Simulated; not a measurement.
# V2Zr2Si2PdMn3N, a composed functional: a self-consistent calculation at fixed positions

Program: an electronic-structure code (development build), plane waves with its own PAW datasets. The cell is a stack of two films. It was generated, and needn't be a real material.

## Input

Lengths are in Å, energies in eV and positions fractional. Keys for the starting density, mixing and convergence are left out.

```yaml
crystal:
  lattice:
    - [3.774974, 0.067016, 0.02145]
    - [0.067016, 3.783301, 0.036639]
    - [0.066394, 0.113407, 11.969861]
  atoms:
    - { symbol: V, position: [0.420809, 0.239903, 0.171181] }
    - { symbol: V, position: [0.922489, 0.745217, 0.178376] }
    - { symbol: Zr, position: [0.927884, 0.245112, 0.525659] }
    - { symbol: Zr, position: [0.412717, 0.724999, 0.37817] }
    - { symbol: Si, position: [0.911022, 0.258985, 0.312139] }
    - { symbol: Si, position: [0.409248, 0.763556, 0.022825] }
    - { symbol: Pd, position: [0.650315, 0.486497, 0.88149] }
    - { symbol: Mn, position: [0.670492, 0.961378, 0.693712] }
    - { symbol: Mn, position: [0.146719, 0.480522, 0.703608] }
    - { symbol: Mn, position: [0.15693, 0.990471, 0.880225] }
    - { symbol: "N", position: [0.128765, 0.962544, 0.699435] }
kpoints:
  mp_grid: { grid: [5, 5, 2], shift: [0.5, 0.0, 0.0] }
magnetization:
  spin_polarized: false
scf:
  occupations: { method: fermi_dirac, width: 0.0573 }
  lower_state_search: "off"
hamiltonian:
  pseudopotentials: { kind: paw }
  xc: { exchange: { rpbe: 0.8, pbe: 0.2 }, correlation: lyp }
basis:
  ecutwfc: 420
```

## Result

- Free energy: -34556.1167 eV per cell, -3141.4652 eV per atom (its zero depends on the PAW datasets)
- Energy extrapolated to zero smearing: -34556.0344 eV per cell
- Valence electrons: 126
- k-points at the start of the run: 26
- Spin: not polarised

Electrons near each atom are the smooth valence density's integral over a sphere (radii in Å: V 1.40, Zr 1.40, Si 1.40, Pd 1.40, Mn 1.40, N 1.02). The spheres may overlap, only waves up to 11 Å⁻¹ are summed, and the values aren't ionic charges.

| Atom | Electrons |
|---|---|
| V 1 | 12.32 |
| V 2 | 12.36 |
| Zr 3 | 10.26 |
| Zr 4 | 10.13 |
| Si 5 | 3.93 |
| Si 6 | 3.98 |
| Pd 7 | 17.49 |
| Mn 8 | 15.34 |
| Mn 9 | 15.24 |
| Mn 10 | 14.65 |
| N 11 | 5.22 |

Long-wave Fourier components of the smooth valence density, as its integral over the cell times exp(-iG·r), in electrons:

| h k l | d, Å | Re | Im |
|---|---|---|---|
| 0 0 1 | 11.968 | 6.99 | 21.7 |
| 0 0 2 | 5.984 | -26.0 | -0.04 |
| 0 0 3 | 3.989 | -10.7 | 5.30 |
| 0 1 0 | 3.781 | 1.08 | 1.72 |
| 1 0 0 | 3.773 | 3.13 | -1.31 |
| 0 1 1 | 3.625 | 1.06 | 5.41 |
| 1 0 1 | 3.610 | -7.47 | 5.83 |
| 1 0 -1 | 3.587 | -5.00 | -8.05 |
| 0 1 -1 | 3.586 | -5.15 | 0.30 |
| 0 1 2 | 3.224 | -7.50 | -11.6 |
| 1 0 2 | 3.207 | 1.47 | -5.41 |
| 1 0 -2 | 3.176 | -3.19 | 11.9 |
| 0 1 -2 | 3.170 | 3.80 | -0.19 |
| 0 0 4 | 2.992 | -20.6 | 37.4 |

This state isn't known to be the ground state.
